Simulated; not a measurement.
# SrHSiGa, PBEsol: a self-consistent calculation at fixed positions

Program: an electronic-structure code (development build), plane waves with its own PAW datasets. The cell is a known structure type with other elements put in, at an estimated volume. It was generated, and needn't be a real material.

## Input

Lengths are in Å, energies in eV and positions fractional. Keys for the starting density, mixing and convergence are left out.

```yaml
crystal:
  lattice:
    - [4.137092, 0.0, 0.0]
    - [-2.068546, 3.582829, 0.0]
    - [0.0, 0.0, 5.068864]
  atoms:
    - { symbol: Sr, position: [0.0, 0.0, 0.0] }
    - { symbol: H, position: [0.6667, 0.3333, 0.8759] }
    - { symbol: Si, position: [0.3333, 0.6667, 0.4555] }
    - { symbol: Ga, position: [0.6667, 0.3333, 0.5423] }
kpoints:
  mp_grid: { grid: [5, 5, 4], shift: [0.0, 0.0, 0.0] }
magnetization:
  spin_polarized: false
scf:
  occupations: { method: fermi_dirac }
  lower_state_search: "off"
hamiltonian:
  pseudopotentials: { kind: paw }
  xc: pbesol
basis:
  ecutwfc: 420
```

## Result

- Free energy: -7874.2985 eV per cell, -1968.5746 eV per atom (its zero depends on the PAW datasets)
- Energy extrapolated to zero smearing: -7874.2968 eV per cell
- Valence electrons: 28
- k-points at the start of the run: 33
- Spin: not polarised

Electrons near each atom are the smooth valence density's integral over a sphere (radii in Å: Sr 1.40, H 0.66, Si 1.40, Ga 1.40). The spheres may overlap, only waves up to 11 Å⁻¹ are summed, and the values aren't ionic charges.

| Atom | Electrons |
|---|---|
| Sr 1 | 8.06 |
| H 2 | 0.68 |
| Si 3 | 3.35 |
| Ga 4 | 12.37 |

Long-wave Fourier components of the smooth valence density, as its integral over the cell times exp(-iG·r), in electrons:

| h k l | d, Å | Re | Im |
|---|---|---|---|
| 0 0 1 | 5.069 | -5.48 | 2.82 |
| 1 0 0 | 3.583 | -0.68 | 7.80 |
| 0 1 0 | 3.583 | -0.68 | -7.80 |
| 1 -1 0 | 3.583 | -0.69 | -7.80 |
| 1 0 1 | 2.926 | 6.29 | -7.49 |
| 1 0 -1 | 2.926 | 11.8 | -4.95 |
| 0 1 1 | 2.926 | 11.8 | 4.95 |
| 0 1 -1 | 2.926 | 6.29 | 7.49 |
| 1 -1 1 | 2.926 | 11.8 | 4.95 |
| 1 -1 -1 | 2.926 | 6.30 | 7.49 |
| 0 0 2 | 2.534 | 11.2 | -3.27 |
| 0 1 2 | 2.069 | -3.24 | -3.76 |
| 0 1 -2 | 2.069 | 2.15 | -6.84 |
| 1 0 2 | 2.069 | 2.15 | 6.84 |

This state isn't known to be the ground state.
